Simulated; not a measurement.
# Cs2Cr2Cl6, PBEsol with spin-orbit coupling: a self-consistent calculation at fixed positions

Program: an electronic-structure code (development build), plane waves with its own PAW datasets. The cell is strained, with displaced atoms. It was generated, and needn't be a real material.

## Input

Lengths are in Å, energies in eV and positions fractional. Keys for the starting density, mixing and convergence are left out.

```yaml
crystal:
  lattice:
    - [3.630455, 6.378431, -0.099779]
    - [-3.790788, 6.470999, -0.050401]
    - [-0.042356, -0.074374, 6.260896]
  atoms:
    - { symbol: Cs, position: [0.32263, 0.356981, 0.743328] }
    - { symbol: Cs, position: [0.661695, 0.664936, 0.272718] }
    - { symbol: Cr, position: [0.982606, 0.023536, 0.007616] }
    - { symbol: Cr, position: [0.9832, 0.000556, 0.510855] }
    - { symbol: Cl, position: [0.154732, 0.69064, 0.251329] }
    - { symbol: Cl, position: [0.31105, 0.834172, 0.773575] }
    - { symbol: Cl, position: [0.132012, 0.158445, 0.290482] }
    - { symbol: Cl, position: [0.828355, 0.327698, 0.790199] }
    - { symbol: Cl, position: [0.697918, 0.156025, 0.294909] }
    - { symbol: Cl, position: [0.828327, 0.858483, 0.760928] }
kpoints:
  mp_grid: { grid: [3, 3, 3], shift: [0.5, 0.5, 0.5] }
magnetization:
  noncollinear: true
  spin_orbit: true
scf:
  occupations: { method: fermi_dirac }
hamiltonian:
  pseudopotentials: { kind: paw_fr }
  xc: pbesol
basis:
  ecutwfc: 420
```

## Result

- Free energy: -24253.5442 eV per cell, -2425.3544 eV per atom (its zero depends on the PAW datasets)
- Energy extrapolated to zero smearing: -24253.2813 eV per cell
- Valence electrons: 88
- k-points at the start of the run: 14
- Spin: spinor wavefunctions, with every site's spin moment under 0.01 μB

Electrons near each atom are the smooth valence density's integral over a sphere (radii in Å: Cs 1.40, Cr 1.40, Cl 1.28). The spheres may overlap, only waves up to 11 Å⁻¹ are summed, and the values aren't ionic charges.

| Atom | Electrons |
|---|---|
| Cs 1 | 6.67 |
| Cs 2 | 6.66 |
| Cr 3 | 13.01 |
| Cr 4 | 13.16 |
| Cl 5 | 6.16 |
| Cl 6 | 6.16 |
| Cl 7 | 6.20 |
| Cl 8 | 6.18 |
| Cl 9 | 6.25 |
| Cl 10 | 6.18 |

Long-wave Fourier components of the smooth valence density, as its integral over the cell times exp(-iG·r), in electrons:

| h k l | d, Å | Re | Im |
|---|---|---|---|
| 0 1 0 | 6.495 | 25.9 | -1.20 |
| 1 1 0 | 6.422 | 29.4 | 0.60 |
| 1 0 0 | 6.355 | 27.4 | 3.66 |
| 0 0 1 | 6.259 | -1.65 | 0.51 |
| 1 1 -1 | 4.537 | 3.68 | -2.07 |
| 1 0 -1 | 4.513 | -1.09 | 1.18 |
| 0 1 1 | 4.507 | -0.09 | -0.54 |
| 0 1 -1 | 4.507 | -2.13 | 0.43 |
| 1 1 1 | 4.430 | -1.59 | -2.77 |
| 1 0 1 | 4.408 | 2.11 | -1.18 |
| 1 2 0 | 3.749 | 20.7 | -0.98 |
| 1 -1 0 | 3.709 | 20.0 | 5.96 |
| 2 1 0 | 3.668 | 20.9 | 2.15 |
| 0 2 0 | 3.248 | 5.91 | -1.98 |

A later search on this cell and these settings reached a state 327 meV per atom lower, so the state above isn't the ground state.
